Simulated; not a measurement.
# PdAu2, RPBE: a self-consistent calculation at fixed positions

Program: an electronic-structure code (development build), plane waves with its own PAW datasets. The cell is a known structure type with other elements put in, at an estimated volume. It was generated, and needn't be a real material.

## Input

Lengths are in Å, energies in eV and positions fractional. Keys for the starting density, mixing and convergence are left out.

```yaml
crystal:
  lattice:
    - [0.0, 3.380555, 0.0]
    - [3.380555, 0.0, 0.0]
    - [1.690277, 1.690277, -4.318425]
  atoms:
    - { symbol: Pd, position: [0.0, 0.0, 0.0] }
    - { symbol: Au, position: [0.35, 0.35, 0.3] }
    - { symbol: Au, position: [0.65, 0.65, 0.7] }
kpoints:
  mp_grid: { grid: [6, 6, 4], shift: [0.5, 0.5, 0.5] }
magnetization:
  spin_polarized: false
scf:
  occupations: { method: fermi_dirac, width: 0.0186 }
  lower_state_search: "off"
hamiltonian:
  pseudopotentials: { kind: paw }
  xc: rpbe
basis:
  ecutwfc: 420
```

## Result

- Free energy: -33307.3014 eV per cell, -11102.4338 eV per atom (its zero depends on the PAW datasets)
- Energy extrapolated to zero smearing: -33307.3010 eV per cell
- Valence electrons: 56
- k-points at the start of the run: 42
- Spin: not polarised

Electrons near each atom are the smooth valence density's integral over a sphere (radii in Å: Pd 1.40, Au 1.40). The spheres may overlap, only waves up to 11 Å⁻¹ are summed, and the values aren't ionic charges.

| Atom | Electrons |
|---|---|
| Pd 1 | 17.40 |
| Au 2 | 17.93 |
| Au 3 | 17.93 |

Long-wave Fourier components of the smooth valence density, as its integral over the cell times exp(-iG·r), in electrons:

| h k l | d, Å | Re | Im |
|---|---|---|---|
| 0 0 1 | 4.318 | 5.27 | 0.00 |
| 0 1 1 | 3.148 | -2.25 | 0.00 |
| 1 0 1 | 3.148 | -2.25 | 0.00 |
| 0 1 0 | 3.148 | -2.25 | 0.00 |
| 1 0 0 | 3.148 | -2.25 | 0.00 |
| 1 1 1 | 2.390 | 27.7 | 0.00 |
| 1 -1 0 | 2.390 | 27.7 | 0.00 |
| 0 1 -1 | 2.192 | 24.0 | 0.00 |
| 1 0 -1 | 2.192 | 24.0 | 0.00 |
| 0 1 2 | 2.192 | 24.0 | 0.00 |
| 1 0 2 | 2.192 | 24.0 | 0.00 |
| 0 0 2 | 2.159 | -4.68 | 0.00 |
| 1 1 0 | 2.091 | 3.24 | 0.00 |
| 1 1 2 | 2.091 | 3.24 | 0.00 |

This state isn't known to be the ground state.
